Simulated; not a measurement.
# CdPtC6N6, r2SCAN: a self-consistent calculation at fixed positions

Program: an electronic-structure code (development build), plane waves with its own PAW datasets. The cell matches entry 4100921 of the Crystallography Open Database, at 1.000 times its volume per atom.

## Input

Lengths are in Å, energies in eV and positions fractional. Keys for the starting density, mixing and convergence are left out.

```yaml
crystal:
  lattice:
    - [0.0, 5.4729, 5.4729]
    - [5.4729, 0.0, 5.4729]
    - [5.4729, 5.4729, 0.0]
  atoms:
    - { symbol: Cd, position: [0.5, 0.5, 0.5] }
    - { symbol: Pt, position: [0.0, 0.0, 0.0] }
    - { symbol: C, position: [0.1855, 0.1855, 0.8145] }
    - { symbol: C, position: [0.8145, 0.8145, 0.1855] }
    - { symbol: C, position: [0.8145, 0.1855, 0.1855] }
    - { symbol: C, position: [0.1855, 0.8145, 0.8145] }
    - { symbol: C, position: [0.1855, 0.8145, 0.1855] }
    - { symbol: C, position: [0.8145, 0.1855, 0.8145] }
    - { symbol: "N", position: [0.2858, 0.2858, 0.7142] }
    - { symbol: "N", position: [0.7142, 0.7142, 0.2858] }
    - { symbol: "N", position: [0.7142, 0.2858, 0.2858] }
    - { symbol: "N", position: [0.2858, 0.7142, 0.7142] }
    - { symbol: "N", position: [0.2858, 0.7142, 0.2858] }
    - { symbol: "N", position: [0.7142, 0.2858, 0.7142] }
kpoints:
  mp_grid: { grid: [3, 3, 3], shift: [0.0, 0.0, 0.0] }
magnetization:
  spin_polarized: false
scf:
  occupations: { method: fermi_dirac, width: 0.0299 }
  lower_state_search: "off"
hamiltonian:
  pseudopotentials: { kind: paw }
  xc: r2scan
basis:
  ecutwfc: 500
```

## Result

- Free energy: -24618.1951 eV per cell, -1758.4425 eV per atom (its zero depends on the PAW datasets)
- Energy extrapolated to zero smearing: -24618.1951 eV per cell
- Valence electrons: 92
- k-points at the start of the run: 4
- Spin: not polarised

Electrons near each atom are the smooth valence density's integral over a sphere (radii in Å: Cd 1.40, Pt 1.40, C 1.06, N 1.02). The spheres may overlap, only waves up to 11 Å⁻¹ are summed, and the values aren't ionic charges.

| Atom | Electrons |
|---|---|
| Cd 1 | 18.58 |
| Pt 2 | 17.72 |
| C 3 | 4.92 |
| C 4 | 4.92 |
| C 5 | 4.92 |
| C 6 | 4.92 |
| C 7 | 4.92 |
| C 8 | 4.92 |
| N 9 | 5.48 |
| N 10 | 5.48 |
| N 11 | 5.48 |
| N 12 | 5.48 |
| N 13 | 5.48 |
| N 14 | 5.48 |

Long-wave Fourier components of the smooth valence density, as its integral over the cell times exp(-iG·r), in electrons:

| h k l | d, Å | Re | Im |
|---|---|---|---|
| 0 0 1 | 6.320 | -0.21 | 0.00 |
| 0 1 0 | 6.320 | -0.21 | 0.00 |
| 1 0 0 | 6.320 | -0.21 | 0.00 |
| 1 1 1 | 6.320 | -0.21 | 0.00 |
| 0 1 1 | 5.473 | 50.9 | 0.00 |
| 1 0 1 | 5.473 | 50.9 | 0.00 |
| 1 1 0 | 5.473 | 50.9 | 0.00 |
| 1 2 1 | 3.870 | 19.9 | 0.00 |
| 2 1 1 | 3.870 | 19.9 | 0.00 |
| 0 1 -1 | 3.870 | 19.9 | 0.00 |
| 1 0 -1 | 3.870 | 19.9 | 0.00 |
| 1 1 2 | 3.870 | 19.9 | 0.00 |
| 1 -1 0 | 3.870 | 19.9 | 0.00 |
| 0 1 2 | 3.300 | -2.02 | 0.00 |

This state isn't known to be the ground state.
